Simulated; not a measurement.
# Ti2N2Br2, HSE06: a self-consistent calculation at fixed positions

Program: an electronic-structure code (development build), plane waves with its own PAW datasets. The cell matches entry 1537489 of the Crystallography Open Database, at 0.975 times its volume per atom.

## Input

Lengths are in Å, energies in eV and positions fractional. Keys for the starting density, mixing and convergence are left out.

```yaml
crystal:
  lattice:
    - [3.894029, 0.0, 0.0]
    - [0.0, 3.320882, 0.0]
    - [0.0, 0.0, 8.262045]
  atoms:
    - { symbol: Ti, position: [0.0, 0.5, 0.08], spin: 1.0 }
    - { symbol: Ti, position: [0.5, 0.0, 0.92], spin: 1.0 }
    - { symbol: "N", position: [0.0, 0.0, 0.95], spin: 0.0 }
    - { symbol: "N", position: [0.5, 0.5, 0.05], spin: 0.0 }
    - { symbol: Br, position: [0.0, 0.0, 0.33], spin: 0.0 }
    - { symbol: Br, position: [0.5, 0.5, 0.67], spin: 0.0 }
kpoints:
  mp_grid: { grid: [3, 3, 1], shift: [0, 0, 0] }
magnetization:
  spin_polarized: true
scf:
  occupations: { method: cold, width: 0.0419 }
hamiltonian:
  pseudopotentials: { kind: paw }
  xc: hse06
basis:
  ecutwfc: 420
```

## Result

The hybrid ran on the mesh above. Its free energy and density were then corrected to a 5×5×2 mesh, by adding the change that a PBE run showed between the two meshes.

- Free energy: -11344.6457 eV per cell, -1890.7743 eV per atom (its zero depends on the PAW datasets)
- Valence electrons: 48
- k-points at the start of the run: 4
- Spin: collinear, with every site's spin moment under 0.01 μB

Electrons near each atom are the smooth valence density's integral over a sphere (radii in Å: Ti 1.40, N 1.02, Br 1.40). The spheres may overlap, only waves up to 11 Å⁻¹ are summed, and the values aren't ionic charges.

| Atom | Electrons |
|---|---|
| Ti 1 | 11.69 |
| Ti 2 | 11.69 |
| N 3 | 5.12 |
| N 4 | 5.12 |
| Br 5 | 6.11 |
| Br 6 | 6.11 |

Long-wave Fourier components of the smooth valence density, as its integral over the cell times exp(-iG·r), in electrons:

| h k l | d, Å | Re | Im |
|---|---|---|---|
| 0 0 1 | 8.262 | 22.3 | 0.00 |
| 0 0 2 | 4.131 | 11.4 | 0.00 |
| 1 0 1 | 3.522 | 0.00 | -11.7 |
| 1 0 -1 | 3.522 | 0.00 | 11.7 |
| 0 1 1 | 3.081 | 0.00 | 3.86 |
| 0 1 -1 | 3.081 | 0.00 | -3.86 |
| 1 0 2 | 2.834 | 0.00 | -3.45 |
| 1 0 -2 | 2.834 | 0.00 | 3.45 |
| 0 0 3 | 2.754 | 9.63 | 0.00 |
| 0 1 2 | 2.588 | 0.00 | 17.6 |
| 0 1 -2 | 2.588 | 0.00 | -17.6 |
| 1 1 0 | 2.527 | -2.49 | 0.00 |
| 1 -1 0 | 2.527 | -2.49 | 0.00 |
| 1 1 1 | 2.416 | -6.54 | 0.00 |

This state isn't known to be the ground state. A hybrid can settle in a wrong state on a partly filled d or f shell, so these values are doubtful.
